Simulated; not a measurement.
# Cu2Si2Yb2, a composed functional: a self-consistent calculation at fixed positions

Program: an electronic-structure code (development build), plane waves with its own PAW datasets. The cell is a known structure type with other elements put in, at an estimated volume. It was generated, and needn't be a real material.

## Input

Lengths are in Å, energies in eV and positions fractional. Keys for the starting density, mixing and convergence are left out.

```yaml
crystal:
  lattice:
    - [4.02800792, 0.0, 0.0]
    - [-2.01400346, 3.48836051, 0.0]
    - [0.0, 0.0, 7.38131151]
  atoms:
    - { symbol: Cu, position: [0.3333, 0.6667, 0.25] }
    - { symbol: Cu, position: [0.6666, 0.3333, 0.75] }
    - { symbol: Si, position: [0.3333, 0.6667, 0.75] }
    - { symbol: Si, position: [0.6666, 0.3333, 0.25] }
    - { symbol: Yb, position: [0.0, 0.0, 0.0] }
    - { symbol: Yb, position: [0.0, 0.0, 0.5] }
kpoints:
  mp_grid: { grid: [5, 5, 3], shift: [0.0, 0.0, 0.0] }
magnetization:
  spin_polarized: false
scf:
  occupations: { method: fermi_dirac }
  lower_state_search: "off"
hamiltonian:
  pseudopotentials: { kind: paw }
  xc: { exchange: { rpw86: 0.56, pbe: 0.44 }, correlation: pbe }
basis:
  ecutwfc: 420
```

## Result

- Free energy: -42237.2876 eV per cell, -7039.5479 eV per atom (its zero depends on the PAW datasets)
- Energy extrapolated to zero smearing: -42237.1346 eV per cell
- Valence electrons: 94
- k-points at the start of the run: 18
- Spin: not polarised

Electrons near each atom are the smooth valence density's integral over a sphere (radii in Å: Cu 1.40, Si 1.40, Yb 1.40). The spheres may overlap, only waves up to 11 Å⁻¹ are summed, and the values aren't ionic charges.

| Atom | Electrons |
|---|---|
| Cu 1 | 18.96 |
| Cu 2 | 18.96 |
| Si 3 | 3.60 |
| Si 4 | 3.60 |
| Yb 5 | 22.09 |
| Yb 6 | 22.09 |

Long-wave Fourier components of the smooth valence density, as its integral over the cell times exp(-iG·r), in electrons:

| h k l | d, Å | Re | Im |
|---|---|---|---|
| 0 0 2 | 3.691 | 1.43 | 0.00 |
| 0 1 0 | 3.488 | 18.5 | 0.00 |
| 1 0 0 | 3.488 | 18.5 | -0.01 |
| 1 -1 0 | 3.488 | 18.5 | -0.01 |
| 0 1 1 | 3.154 | 23.5 | 0.00 |
| 0 1 -1 | 3.154 | -23.5 | 0.00 |
| 1 0 1 | 3.154 | -23.5 | -0.01 |
| 1 0 -1 | 3.154 | 23.5 | 0.01 |
| 1 -1 1 | 3.154 | 23.5 | 0.01 |
| 1 -1 -1 | 3.154 | -23.5 | -0.01 |
| 0 1 2 | 2.535 | 43.2 | 0.00 |
| 0 1 -2 | 2.535 | 43.2 | 0.00 |
| 1 -1 2 | 2.535 | 43.2 | 0.00 |
| 1 -1 -2 | 2.535 | 43.2 | 0.00 |

This state isn't known to be the ground state.
